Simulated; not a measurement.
# ScCr, HSE06: a self-consistent calculation at fixed positions

Program: an electronic-structure code (development build), plane waves with its own PAW datasets. The system is an isolated atom, molecule or cluster in a periodic box.

## Input

Lengths are in Å, energies in eV and positions fractional. Keys for the starting density, mixing and convergence are left out.

```yaml
crystal:
  lattice:
    - [11.7888, 0.0, 0.0]
    - [0.0, 13.450051, 0.0]
    - [0.0, 0.0, 14.809925]
  atoms:
    - { symbol: Sc, position: [0.529085781, 0.603210863, 0.641288396], spin: 1.0 }
    - { symbol: Cr, position: [0.470914219, 0.396789137, 0.358711604], spin: 6.0 }
kpoints:
  mp_grid: { grid: [1, 1, 1], shift: [0, 0, 0] }
magnetization:
  spin_polarized: true
scf:
  occupations: { method: fermi_dirac, width: 0.0109 }
hamiltonian:
  pseudopotentials: { kind: paw }
  xc: hse06
basis:
  ecutwfc: 420
```

## Result

- Free energy: -5506.3064 eV per cell, -2753.1532 eV per atom (its zero depends on the PAW datasets)
- Valence electrons: 25
- k-points at the start of the run: 1
- Spin: collinear
- Total spin moment of the cell: about 7.0 μB

Electrons near each atom are the smooth valence density's integral over a sphere (radii in Å: Sc 1.40, Cr 1.40). The spheres may overlap, only waves up to 11 Å⁻¹ are summed, and the values aren't ionic charges. The spin moments are the program's own, from other spheres that don't overlap.

| Atom | Electrons | Spin moment, μB |
|---|---|---|
| Sc 1 | 9.21 | 1.01 |
| Cr 2 | 12.81 | 5.70 |

Long-wave Fourier components of the smooth valence density, as its integral over the cell times exp(-iG·r), in electrons:

| h k l | d, Å | Re | Im |
|---|---|---|---|
| 0 0 1 | 14.810 | -15.4 | -2.41 |
| 0 1 0 | 13.450 | -19.3 | -1.89 |
| 1 0 0 | 11.789 | -23.5 | -0.57 |
| 0 1 1 | 9.957 | 0.85 | 3.19 |
| 0 1 -1 | 9.957 | 22.9 | -0.76 |
| 1 0 1 | 9.223 | 11.2 | 2.83 |
| 1 0 -1 | 9.223 | 17.8 | -2.09 |
| 1 1 0 | 8.865 | 15.7 | 2.39 |
| 1 -1 0 | 8.865 | 20.7 | -1.46 |
| 1 1 1 | 7.607 | 3.31 | -3.25 |
| 1 1 -1 | 7.607 | -22.6 | 0.19 |
| 1 -1 1 | 7.607 | -20.7 | -1.35 |
| 1 -1 -1 | 7.607 | -4.91 | 3.21 |
| 0 0 2 | 7.405 | -4.55 | 3.22 |

This state isn't known to be the ground state.
